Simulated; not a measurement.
# H4PtNa2NBiCa3, r2SCAN: a self-consistent calculation at fixed positions

Program: an electronic-structure code (development build), plane waves with its own PAW datasets. The cell is a stack of two films. It was generated, and needn't be a real material.

## Input

Lengths are in Å, energies in eV and positions fractional. Keys for the starting density, mixing and convergence are left out.

```yaml
crystal:
  lattice:
    - [4.867775, -0.00986, -0.024929]
    - [-0.216176, -4.844921, -0.034684]
    - [-0.044774, 0.064513, 8.889417]
  atoms:
    - { symbol: H, position: [0.60064, 0.800945, 0.091173] }
    - { symbol: H, position: [0.883388, 0.513323, 0.334184] }
    - { symbol: H, position: [0.101244, 0.30515, 0.15209] }
    - { symbol: H, position: [0.314284, 0.091487, 0.331794] }
    - { symbol: Pt, position: [0.103486, 0.31943, 0.336131] }
    - { symbol: Na, position: [0.616758, 0.304771, 0.126802] }
    - { symbol: Na, position: [0.106489, 0.808204, 0.121987] }
    - { symbol: "N", position: [0.632004, 0.640116, 0.59308] }
    - { symbol: Bi, position: [0.150358, 0.138119, 0.85195] }
    - { symbol: Ca, position: [0.141657, 0.638833, 0.58976] }
    - { symbol: Ca, position: [0.633024, 0.632724, 0.853445] }
    - { symbol: Ca, position: [0.642885, 0.128407, 0.594689] }
kpoints:
  mp_grid: { grid: [4, 4, 2], shift: [0.0, 0.5, 0.0] }
magnetization:
  spin_polarized: false
scf:
  occupations: { method: fermi_dirac }
  lower_state_search: "off"
hamiltonian:
  pseudopotentials: { kind: paw }
  xc: r2scan
basis:
  ecutwfc: 500
```

## Result

- Free energy: -33843.3310 eV per cell, -2820.2776 eV per atom (its zero depends on the PAW datasets)
- Energy extrapolated to zero smearing: -33843.2893 eV per cell
- Valence electrons: 90
- k-points at the start of the run: 16
- Spin: not polarised

Electrons near each atom are the smooth valence density's integral over a sphere (radii in Å: H 0.66, Pt 1.40, Na 1.40, N 1.02, Bi 1.40, Ca 1.40). The spheres may overlap, only waves up to 11 Å⁻¹ are summed, and the values aren't ionic charges.

| Atom | Electrons |
|---|---|
| H 1 | 0.64 |
| H 2 | 0.86 |
| H 3 | 0.68 |
| H 4 | 0.78 |
| Pt 5 | 17.55 |
| Na 6 | 8.28 |
| Na 7 | 8.32 |
| N 8 | 4.71 |
| Bi 9 | 13.03 |
| Ca 10 | 8.58 |
| Ca 11 | 8.54 |
| Ca 12 | 8.50 |

Long-wave Fourier components of the smooth valence density, as its integral over the cell times exp(-iG·r), in electrons:

| h k l | d, Å | Re | Im |
|---|---|---|---|
| 0 0 1 | 8.888 | -1.80 | 1.46 |
| 1 0 0 | 4.863 | 10.8 | -8.98 |
| 0 1 0 | 4.845 | -6.40 | -12.9 |
| 0 0 2 | 4.444 | -5.03 | -2.58 |
| 1 0 -1 | 4.286 | 3.82 | 10.5 |
| 0 1 -1 | 4.280 | 17.9 | -3.49 |
| 1 0 1 | 4.247 | -8.79 | -10.4 |
| 0 1 1 | 4.228 | -4.08 | 7.85 |
| 1 -1 0 | 3.508 | 4.93 | -0.77 |
| 1 1 0 | 3.361 | -2.41 | -7.10 |
| 0 1 -2 | 3.299 | -13.6 | 9.70 |
| 1 0 -2 | 3.298 | -18.1 | -6.60 |
| 1 -1 1 | 3.266 | 12.2 | -5.90 |
| 1 0 2 | 3.263 | 6.15 | 16.9 |

This state isn't known to be the ground state.
